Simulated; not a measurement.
# La4CuLiO8, r2SCAN: a self-consistent calculation at fixed positions

Program: an electronic-structure code (development build), plane waves with its own PAW datasets. The cell is a slab in vacuum. It was generated, and needn't be a real material.

## Input

Lengths are in Å, energies in eV and positions fractional. Keys for the starting density, mixing and convergence are left out.

```yaml
crystal:
  lattice:
    - [5.245452, 0.0, 0.0]
    - [-0.018394, 6.963724, 0.0]
    - [0.0, 0.0, 23.06970788]
  atoms:
    - { symbol: La, position: [0.005246, 0.30579, 0.43134353] }
    - { symbol: La, position: [0.954724, 0.827608, 0.48477503] }
    - { symbol: La, position: [0.48533, 0.488361, 0.53417387] }
    - { symbol: La, position: [0.502796, 0.99978, 0.59113625] }
    - { symbol: Cu, position: [0.985657, 0.253108, 0.56164057] }
    - { symbol: Li, position: [0.524683, 0.066743, 0.46506286] }
    - { symbol: O, position: [0.747275, 0.158711, 0.51353757] }
    - { symbol: O, position: [0.228574, 0.019641, 0.40683407] }
    - { symbol: O, position: [0.74774, 0.015528, 0.39632698] }
    - { symbol: O, position: [0.239671, 0.180493, 0.50952408] }
    - { symbol: O, position: [0.015285, 0.91749, 0.60367302] }
    - { symbol: O, position: [0.007785, 0.527726, 0.51990589] }
    - { symbol: O, position: [0.48903, 0.768385, 0.49846936] }
    - { symbol: O, position: [0.500779, 0.395571, 0.41476384] }
kpoints:
  mp_grid: { grid: [4, 3, 1], shift: [0.0, 0.5, 0.0] }
magnetization:
  spin_polarized: false
scf:
  occupations: { method: fermi_dirac }
hamiltonian:
  pseudopotentials: { kind: paw }
  xc: r2scan
basis:
  ecutwfc: 500
efield:
  axis: 3
  dipole_correction: true
```

## Result

- Free energy: -36450.0020 eV per cell, -2603.5716 eV per atom (its zero depends on the PAW datasets)
- Energy extrapolated to zero smearing: -36449.9097 eV per cell
- Valence electrons: 114
- k-points at the start of the run: 7
- Spin: not polarised

Electrons near each atom are the smooth valence density's integral over a sphere (radii in Å: La 1.40, Cu 1.40, Li 1.40, O 0.95). The spheres may overlap, only waves up to 11 Å⁻¹ are summed, and the values aren't ionic charges.

| Atom | Electrons |
|---|---|
| La 1 | 8.20 |
| La 2 | 8.17 |
| La 3 | 8.34 |
| La 4 | 8.11 |
| Cu 5 | 19.25 |
| Li 6 | 4.16 |
| O 7 | 5.79 |
| O 8 | 5.42 |
| O 9 | 5.38 |
| O 10 | 5.73 |
| O 11 | 5.48 |
| O 12 | 5.70 |
| O 13 | 5.70 |
| O 14 | 5.42 |

Long-wave Fourier components of the smooth valence density, as the integral over the cell of the density times exp(-iG·r), in electrons:

| h k l | d, Å | Re | Im |
|---|---|---|---|
| 0 0 1 | 23.070 | -104 | 4.10 |
| 0 0 2 | 11.535 | 77.3 | -7.85 |
| 0 0 3 | 7.690 | -43.5 | 11.1 |
| 0 1 0 | 6.964 | 15.9 | -25.3 |
| 0 1 1 | 6.667 | -11.9 | 24.3 |
| 0 1 -1 | 6.667 | -12.7 | 21.8 |
| 0 1 2 | 5.962 | 1.27 | -18.2 |
| 0 1 -2 | 5.962 | 5.21 | -15.1 |
| 0 0 4 | 5.767 | 12.9 | -13.9 |
| 1 0 0 | 5.245 | 15.5 | 2.06 |
| 0 1 3 | 5.162 | 12.2 | 7.74 |
| 0 1 -3 | 5.162 | 1.56 | 7.25 |
| 1 0 1 | 5.115 | -14.0 | 3.17 |
| 1 0 -1 | 5.115 | -14.5 | -6.76 |

This state isn't known to be the ground state.
